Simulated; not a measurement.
# Ru3B2Ag, PBE: a self-consistent calculation at fixed positions

Program: an electronic-structure code (development build), plane waves with its own PAW datasets. The cell is a known structure type with other elements put in, at an estimated volume. It was generated, and needn't be a real material.

## Input

Lengths are in Å, energies in eV and positions fractional. Keys for the starting density, mixing and convergence are left out.

```yaml
crystal:
  lattice:
    - [5.346133, 0.0, 0.0]
    - [-2.673066, 4.629888, 0.0]
    - [0.0, 0.0, 2.968999]
  atoms:
    - { symbol: Ru, position: [0.5, 0.0, 0.5] }
    - { symbol: Ru, position: [0.5, 0.5, 0.5] }
    - { symbol: Ru, position: [0.0, 0.5, 0.5] }
    - { symbol: B, position: [0.3333, 0.6667, 0.0] }
    - { symbol: B, position: [0.6666, 0.3333, 0.0] }
    - { symbol: Ag, position: [0.0, 0.0, 0.0] }
kpoints:
  mp_grid: { grid: [4, 4, 6], shift: [0.0, 0.0, 0.0] }
magnetization:
  spin_polarized: false
scf:
  occupations: { method: gaussian, width: 0.0233 }
  lower_state_search: "off"
hamiltonian:
  pseudopotentials: { kind: paw }
  xc: pbe
basis:
  ecutwfc: 420
```

## Result

- Free energy: -25537.1230 eV per cell, -4256.1872 eV per atom (its zero depends on the PAW datasets)
- Energy extrapolated to zero smearing: -25537.1219 eV per cell
- Valence electrons: 73
- k-points at the start of the run: 28
- Spin: not polarised

Electrons near each atom are the smooth valence density's integral over a sphere (radii in Å: Ru 1.40, B 1.15, Ag 1.40). The spheres may overlap, only waves up to 11 Å⁻¹ are summed, and the values aren't ionic charges.

| Atom | Electrons |
|---|---|
| Ru 1 | 15.58 |
| Ru 2 | 15.58 |
| Ru 3 | 15.58 |
| B 4 | 3.32 |
| B 5 | 3.32 |
| Ag 6 | 18.00 |

Long-wave Fourier components of the smooth valence density, as its integral over the cell times exp(-iG·r), in electrons:

| h k l | d, Å | Re | Im |
|---|---|---|---|
| 0 1 0 | 4.630 | 0.92 | 0.00 |
| 1 0 0 | 4.630 | 0.91 | 0.00 |
| 1 -1 0 | 4.630 | 0.91 | 0.00 |
| 0 0 1 | 2.969 | -13.3 | 0.00 |
| 1 1 0 | 2.673 | 5.12 | 0.00 |
| 1 -2 0 | 2.673 | 5.12 | 0.00 |
| 2 -1 0 | 2.673 | 5.12 | 0.00 |
| 0 1 1 | 2.499 | 17.8 | 0.00 |
| 0 1 -1 | 2.499 | 17.8 | 0.00 |
| 1 0 1 | 2.499 | 17.8 | 0.00 |
| 1 0 -1 | 2.499 | 17.8 | 0.00 |
| 1 -1 1 | 2.499 | 17.8 | 0.00 |
| 1 -1 -1 | 2.499 | 17.8 | 0.00 |
| 0 2 0 | 2.315 | 30.8 | 0.00 |

This state isn't known to be the ground state.
